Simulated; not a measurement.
# Sn4Co4Er4, PBE +U: a self-consistent calculation at fixed positions

Program: an electronic-structure code (development build), plane waves with its own PAW datasets. The cell matches entry 1527132 of the Crystallography Open Database, at 1.029 times its volume per atom.

## Input

Lengths are in Å, energies in eV and positions fractional. Keys for the starting density, mixing and convergence are left out.

```yaml
crystal:
  lattice:
    - [7.170893, 0.0, 0.0]
    - [0.0, 4.539614, 0.0]
    - [0.0, 0.0, 7.51823]
  atoms:
    - { symbol: Sn, position: [0.756, 0.25, 0.623] }
    - { symbol: Sn, position: [0.744, 0.75, 0.123] }
    - { symbol: Sn, position: [0.256, 0.25, 0.877] }
    - { symbol: Sn, position: [0.244, 0.75, 0.377] }
    - { symbol: Co, position: [0.142, 0.25, 0.561] }
    - { symbol: Co, position: [0.358, 0.75, 0.061] }
    - { symbol: Co, position: [0.642, 0.25, 0.939] }
    - { symbol: Co, position: [0.858, 0.75, 0.439] }
    - { symbol: Er, position: [0.021, 0.25, 0.18] }
    - { symbol: Er, position: [0.479, 0.75, 0.68] }
    - { symbol: Er, position: [0.521, 0.25, 0.32] }
    - { symbol: Er, position: [0.979, 0.75, 0.82] }
kpoints:
  mp_grid: { grid: [3, 4, 3], shift: [0.0, 0.5, 0.0] }
magnetization:
  spin_polarized: false
scf:
  occupations: { method: fermi_dirac }
hamiltonian:
  pseudopotentials: { kind: paw }
  xc: pbe
  hubbard:
    projectors: all-electron-ortho-atomic
    sites:
      - { species: Co, l: d, u_eff: 6.42 }
      - { species: Er, l: f, u_eff: 6.68 }
basis:
  ecutwfc: 420
```

## Result

- Free energy: -92922.6327 eV per cell, -7743.5527 eV per atom (its zero depends on the PAW datasets)
- Energy extrapolated to zero smearing: -92922.5062 eV per cell
- Valence electrons: 212
- k-points at the start of the run: 18 (the crystal's symmetry wasn't imposed)
- Spin: not polarised

Electrons near each atom are the smooth valence density's integral over a sphere (radii in Å: Sn 1.40, Co 1.39, Er 1.40). The spheres may overlap, only waves up to 11 Å⁻¹ are summed, and the values aren't ionic charges.

| Atom | Electrons |
|---|---|
| Sn 1 | 12.53 |
| Sn 2 | 12.53 |
| Sn 3 | 12.53 |
| Sn 4 | 12.53 |
| Co 5 | 16.46 |
| Co 6 | 16.46 |
| Co 7 | 16.46 |
| Co 8 | 16.46 |
| Er 9 | 20.19 |
| Er 10 | 20.19 |
| Er 11 | 20.19 |
| Er 12 | 20.19 |

Eigenvalues of the Hubbard occupation matrices (for one spin):

- Co 5 3d: 0.14 0.92 0.93 0.96 0.97
- Co 6 3d: 0.14 0.92 0.93 0.96 0.97
- Co 7 3d: 0.14 0.92 0.93 0.96 0.97
- Co 8 3d: 0.14 0.92 0.93 0.96 0.97
- Er 9 4f: 0.00 0.99 0.99 0.99 0.99 1.00 1.00
- Er 10 4f: 0.00 0.99 0.99 0.99 0.99 1.00 1.00
- Er 11 4f: 0.00 0.99 0.99 0.99 0.99 1.00 1.00
- Er 12 4f: 0.00 0.99 0.99 0.99 0.99 1.00 1.00

Long-wave Fourier components of the smooth valence density, as its integral over the cell times exp(-iG·r), in electrons:

| h k l | d, Å | Re | Im |
|---|---|---|---|
| 1 0 1 | 5.189 | -5.10 | 0.00 |
| 1 0 -1 | 5.189 | -5.10 | 0.00 |
| 0 1 1 | 3.886 | -12.2 | 0.00 |
| 0 1 -1 | 3.886 | 12.2 | 0.00 |
| 1 1 0 | 3.836 | 0.00 | 0.08 |
| 1 -1 0 | 3.836 | 0.00 | 0.08 |
| 0 0 2 | 3.759 | -1.27 | 0.00 |
| 2 0 0 | 3.585 | 13.4 | 0.00 |
| 1 1 1 | 3.417 | 9.23 | -0.01 |
| 1 1 -1 | 3.417 | 9.23 | 0.01 |
| 1 -1 1 | 3.417 | -9.23 | -0.01 |
| 1 -1 -1 | 3.417 | -9.23 | 0.01 |
| 1 0 2 | 3.329 | 0.76 | 0.00 |
| 1 0 -2 | 3.329 | -0.76 | 0.00 |

This state isn't known to be the ground state.
